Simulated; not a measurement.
# Pt2P8, PBE: a self-consistent calculation at fixed positions

Program: an electronic-structure code (development build), plane waves with its own PAW datasets. The cell is a known structure type with other elements put in, then strained and with its atoms displaced. It was generated, and needn't be a real material.

## Input

Lengths are in Å, energies in eV and positions fractional. Keys for the starting density, mixing and convergence are left out.

```yaml
crystal:
  lattice:
    - [-0.019076, 5.352277, 3.291837]
    - [0.066884, -5.186758, 3.022809]
    - [5.311261, -0.127156, -3.11719]
  atoms:
    - { symbol: Pt, position: [0.996558, 0.002134, 0.000508] }
    - { symbol: Pt, position: [0.744302, 0.246058, 0.498183] }
    - { symbol: P, position: [0.263973, 0.998987, 0.314175] }
    - { symbol: P, position: [0.687088, 0.956528, 0.677688] }
    - { symbol: P, position: [0.707295, 0.935616, 0.185064] }
    - { symbol: P, position: [0.74216, 0.527988, 0.815824] }
    - { symbol: P, position: [0.763006, 0.481471, 0.31687] }
    - { symbol: P, position: [0.165409, 0.440035, 0.671801] }
    - { symbol: P, position: [0.185715, 0.404841, 0.168373] }
    - { symbol: P, position: [0.245829, 0.024835, 0.833068] }
kpoints:
  mp_grid: { grid: [4, 4, 4], shift: [0.0, 0.0, 0.0] }
magnetization:
  spin_polarized: false
scf:
  occupations: { method: tetrahedron }
  lower_state_search: "off"
hamiltonian:
  pseudopotentials: { kind: paw }
  xc: pbe
basis:
  ecutwfc: 420
```

## Result

- Free energy: -31078.8066 eV per cell, -3107.8807 eV per atom (its zero depends on the PAW datasets)
- Valence electrons: 76
- k-points at the start of the run: 36
- Spin: not polarised

Electrons near each atom are the smooth valence density's integral over a sphere (radii in Å: Pt 1.40, P 1.39). The spheres may overlap, only waves up to 11 Å⁻¹ are summed, and the values aren't ionic charges.

| Atom | Electrons |
|---|---|
| Pt 1 | 18.47 |
| Pt 2 | 18.32 |
| P 3 | 4.67 |
| P 4 | 4.85 |
| P 5 | 4.64 |
| P 6 | 4.64 |
| P 7 | 5.00 |
| P 8 | 4.59 |
| P 9 | 5.14 |
| P 10 | 4.65 |

Long-wave Fourier components of the smooth valence density, as its integral over the cell times exp(-iG·r), in electrons:

| h k l | d, Å | Re | Im |
|---|---|---|---|
| 0 0 1 | 5.334 | 0.27 | -0.41 |
| 1 -1 0 | 5.264 | 0.57 | 0.43 |
| 1 0 0 | 4.926 | 14.7 | 15.2 |
| 1 0 -1 | 4.906 | 15.1 | -14.7 |
| 0 1 0 | 4.782 | 15.2 | -15.7 |
| 0 1 -1 | 4.700 | 14.9 | 14.5 |
| 1 -1 -1 | 3.779 | 27.2 | -0.05 |
| 1 -1 1 | 3.715 | 26.6 | 0.60 |
| 1 1 -1 | 3.154 | 0.00 | -0.47 |
| 2 -1 -1 | 3.015 | 10.9 | 11.5 |
| 2 -1 0 | 3.003 | 11.0 | -9.95 |
| 1 0 1 | 2.999 | 11.2 | -11.0 |
| 1 0 -2 | 2.986 | 10.5 | 10.7 |
| 0 1 1 | 2.982 | 10.2 | 10.2 |

This state isn't known to be the ground state.
